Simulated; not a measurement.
# PdHgCl6Cs2, r2SCAN: a self-consistent calculation at fixed positions

Program: an electronic-structure code (development build), plane waves with its own PAW datasets. The cell matches entry 1534699 of the Crystallography Open Database, at 0.995 times its volume per atom.

## Input

Lengths are in Å, energies in eV and positions fractional. Keys for the starting density, mixing and convergence are left out.

```yaml
crystal:
  lattice:
    - [0.0, 7.419152, 0.0]
    - [7.419152, 0.0, 0.0]
    - [3.709576, 3.709576, -5.427601]
  atoms:
    - { symbol: Pd, position: [0.0, 0.0, 0.0] }
    - { symbol: Hg, position: [0.5, 0.5, 0.0] }
    - { symbol: Cl, position: [0.288, 0.288, 0.424] }
    - { symbol: Cl, position: [0.712, 0.712, 0.576] }
    - { symbol: Cs, position: [0.75, 0.25, 0.5] }
    - { symbol: Cs, position: [0.25, 0.75, 0.5] }
    - { symbol: Cl, position: [0.218, 0.218, 0.0] }
    - { symbol: Cl, position: [0.218, 0.782, 0.0] }
    - { symbol: Cl, position: [0.782, 0.782, 0.0] }
    - { symbol: Cl, position: [0.782, 0.218, 0.0] }
kpoints:
  mp_grid: { grid: [3, 3, 4], shift: [0.0, 0.0, 0.5] }
magnetization:
  spin_polarized: false
scf:
  occupations: { method: fermi_dirac, width: 0.0192 }
  lower_state_search: "off"
hamiltonian:
  pseudopotentials: { kind: paw }
  xc: r2scan
basis:
  ecutwfc: 500
```

## Result

- Free energy: -38700.7006 eV per cell, -3870.0701 eV per atom (its zero depends on the PAW datasets)
- Energy extrapolated to zero smearing: -38700.7006 eV per cell
- Valence electrons: 98
- k-points at the start of the run: 12
- Spin: not polarised

Electrons near each atom are the smooth valence density's integral over a sphere (radii in Å: Pd 1.40, Hg 1.40, Cl 1.28, Cs 1.40). The spheres may overlap, only waves up to 11 Å⁻¹ are summed, and the values aren't ionic charges.

| Atom | Electrons |
|---|---|
| Pd 1 | 17.46 |
| Hg 2 | 18.62 |
| Cl 3 | 6.25 |
| Cl 4 | 6.25 |
| Cs 5 | 6.67 |
| Cs 6 | 6.67 |
| Cl 7 | 6.27 |
| Cl 8 | 6.27 |
| Cl 9 | 6.27 |
| Cl 10 | 6.27 |

Long-wave Fourier components of the smooth valence density, as its integral over the cell times exp(-iG·r), in electrons:

| h k l | d, Å | Re | Im |
|---|---|---|---|
| 0 1 0 | 6.125 | 0.45 | 0.00 |
| 0 1 1 | 6.125 | 0.45 | 0.00 |
| 1 0 0 | 6.125 | 0.45 | 0.00 |
| 1 0 1 | 6.125 | 0.45 | 0.00 |
| 0 0 1 | 5.428 | 32.9 | 0.00 |
| 1 1 1 | 5.246 | 32.2 | 0.00 |
| 1 -1 0 | 5.246 | 32.2 | 0.00 |
| 1 1 0 | 3.772 | 29.2 | 0.00 |
| 1 1 2 | 3.772 | 29.2 | 0.00 |
| 1 -1 1 | 3.772 | 29.2 | 0.00 |
| 1 -1 -1 | 3.772 | 29.2 | 0.00 |
| 0 2 1 | 3.710 | 28.5 | 0.00 |
| 2 0 1 | 3.710 | 28.5 | 0.00 |
| 0 1 2 | 3.252 | 7.28 | 0.00 |

This state isn't known to be the ground state.
